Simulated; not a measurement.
# Cl6BrMg2Cs3, r2SCAN: a self-consistent calculation at fixed positions

Program: an electronic-structure code (development build), plane waves with its own PAW datasets. The cell is a crystal's, with a point defect. It was generated, and needn't be a real material.

## Input

Lengths are in Å, energies in eV and positions fractional. Keys for the starting density, mixing and convergence are left out.

```yaml
crystal:
  lattice:
    - [0.021316, 5.169696, -0.019136]
    - [5.215319, 0.021316, 0.012509]
    - [2.585744, 2.645335, -13.603362]
  atoms:
    - { symbol: Cl, position: [0.485641, 0.498413, 0.996044] }
    - { symbol: Br, position: [0.582811, 0.110458, 0.800019] }
    - { symbol: Cl, position: [0.103912, 0.614799, 0.806266] }
    - { symbol: Cl, position: [0.420378, 0.908345, 0.193983] }
    - { symbol: Cl, position: [0.910842, 0.404079, 0.199938] }
    - { symbol: Mg, position: [0.418945, 0.41674, 0.191958] }
    - { symbol: Mg, position: [0.602635, 0.599179, 0.808892] }
    - { symbol: Cs, position: [0.185421, 0.196427, 0.621018] }
    - { symbol: Cs, position: [0.814182, 0.803835, 0.373728] }
    - { symbol: Cl, position: [0.324105, 0.308321, 0.381704] }
    - { symbol: Cl, position: [0.690965, 0.689501, 0.603626] }
    - { symbol: Cs, position: [0.000493, 0.985251, 0.999672] }
kpoints:
  mp_grid: { grid: [4, 4, 2], shift: [0.0, 0.0, 0.5] }
magnetization:
  spin_polarized: false
scf:
  occupations: { method: fermi_dirac }
  lower_state_search: "off"
hamiltonian:
  pseudopotentials: { kind: paw }
  xc: r2scan
basis:
  ecutwfc: 500
```

## Result

- Free energy: -30230.6340 eV per cell, -2519.2195 eV per atom (its zero depends on the PAW datasets)
- Energy extrapolated to zero smearing: -30230.6340 eV per cell
- Valence electrons: 96
- k-points at the start of the run: 16
- Spin: not polarised

Electrons near each atom are the smooth valence density's integral over a sphere (radii in Å: Cl 1.28, Br 1.40, Mg 1.40, Cs 1.40). The spheres may overlap, only waves up to 11 Å⁻¹ are summed, and the values aren't ionic charges.

| Atom | Electrons |
|---|---|
| Cl 1 | 6.25 |
| Br 2 | 6.20 |
| Cl 3 | 6.26 |
| Cl 4 | 6.26 |
| Cl 5 | 6.26 |
| Mg 6 | 8.73 |
| Mg 7 | 8.79 |
| Cs 8 | 6.69 |
| Cs 9 | 6.70 |
| Cl 10 | 6.24 |
| Cl 11 | 6.23 |
| Cs 12 | 6.68 |

Long-wave Fourier components of the smooth valence density, as its integral over the cell times exp(-iG·r), in electrons:

| h k l | d, Å | Re | Im |
|---|---|---|---|
| 0 0 1 | 13.600 | 8.60 | -0.59 |
| 0 0 2 | 6.800 | -17.0 | 0.50 |
| 0 1 0 | 5.126 | -14.1 | 1.41 |
| 0 1 1 | 5.117 | -12.3 | 1.11 |
| 1 0 1 | 5.085 | -11.1 | -0.06 |
| 1 0 0 | 5.072 | -13.9 | 0.15 |
| 0 0 3 | 4.533 | -8.53 | 1.95 |
| 0 1 -1 | 4.530 | 3.51 | 0.73 |
| 0 1 2 | 4.511 | 3.08 | -0.08 |
| 1 0 2 | 4.505 | 4.11 | -0.20 |
| 1 0 -1 | 4.476 | 2.01 | -1.74 |
| 0 1 -2 | 3.774 | 14.4 | 1.09 |
| 1 0 3 | 3.761 | 13.2 | -1.02 |
| 0 1 3 | 3.756 | 14.0 | -2.90 |

This state isn't known to be the ground state.
